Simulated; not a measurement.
# YCl6LiK2Br, PBEsol: a self-consistent calculation at fixed positions

Program: an electronic-structure code (development build), plane waves with its own PAW datasets. The cell is a crystal's, with a point defect. It was generated, and needn't be a real material.

## Input

Lengths are in Å, energies in eV and positions fractional. Keys for the starting density, mixing and convergence are left out.

```yaml
crystal:
  lattice:
    - [-0.030564, 5.423027, 5.425282]
    - [5.244983, 0.048951, 5.345768]
    - [5.352025, 5.450554, -0.058091]
  atoms:
    - { symbol: "Y", position: [0.992382, 0.00174, 0.004065] }
    - { symbol: Cl, position: [0.764504, 0.255786, 0.232187] }
    - { symbol: Cl, position: [0.242083, 0.74386, 0.250287] }
    - { symbol: Cl, position: [0.249568, 0.751357, 0.74575] }
    - { symbol: Cl, position: [0.755155, 0.24358, 0.745446] }
    - { symbol: Cl, position: [0.238761, 0.251004, 0.758716] }
    - { symbol: Cl, position: [0.758683, 0.744383, 0.254916] }
    - { symbol: Li, position: [0.49723, 0.497758, 0.505207] }
    - { symbol: K, position: [0.254017, 0.252342, 0.244885] }
    - { symbol: K, position: [0.745376, 0.754381, 0.751442] }
    - { symbol: Br, position: [0.220566, 0.825522, 0.488057] }
kpoints:
  mp_grid: { grid: [3, 3, 3], shift: [0.0, 0.0, 0.5] }
magnetization:
  spin_polarized: false
scf:
  occupations: { method: gaussian, width: 0.0176 }
  lower_state_search: "off"
hamiltonian:
  pseudopotentials: { kind: paw }
  xc: pbesol
total_charge: 1
basis:
  ecutwfc: 420
```

## Result

- Free energy: -16149.6878 eV per cell, -1468.1534 eV per atom (its zero depends on the PAW datasets)
- Energy extrapolated to zero smearing: -16149.6878 eV per cell
- Valence electrons: 80
- k-points at the start of the run: 14
- Spin: not polarised

Electrons near each atom are the smooth valence density's integral over a sphere (radii in Å: Y 1.40, Cl 1.28, Li 1.40, K 1.40, Br 1.40). The spheres may overlap, only waves up to 11 Å⁻¹ are summed, and the values aren't ionic charges.

| Atom | Electrons |
|---|---|
| Y 1 | 8.79 |
| Cl 2 | 6.19 |
| Cl 3 | 6.42 |
| Cl 4 | 6.68 |
| Cl 5 | 6.17 |
| Cl 6 | 6.18 |
| Cl 7 | 6.18 |
| Li 8 | 2.65 |
| K 9 | 7.79 |
| K 10 | 7.75 |
| Br 11 | 7.06 |

Long-wave Fourier components of the smooth valence density, as its integral over the cell times exp(-iG·r), in electrons:

| h k l | d, Å | Re | Im |
|---|---|---|---|
| 0 0 1 | 6.287 | 1.48 | -0.61 |
| 1 0 0 | 6.243 | 8.74 | -4.78 |
| 1 1 1 | 6.196 | 1.24 | 1.20 |
| 0 1 0 | 6.120 | 8.46 | 4.44 |
| 1 1 0 | 5.413 | 12.4 | -1.33 |
| 1 0 1 | 5.412 | 6.39 | 4.64 |
| 0 1 1 | 5.312 | 5.85 | -5.25 |
| 1 0 -1 | 3.841 | 11.0 | 4.98 |
| 2 1 1 | 3.835 | 11.4 | 3.41 |
| 0 1 -1 | 3.819 | 9.10 | -5.20 |
| 1 1 2 | 3.818 | 15.4 | -2.64 |
| 1 -1 0 | 3.764 | 8.25 | -1.22 |
| 1 2 1 | 3.744 | 8.74 | -2.16 |
| 1 1 -1 | 3.283 | 0.30 | 1.22 |

This state isn't known to be the ground state.
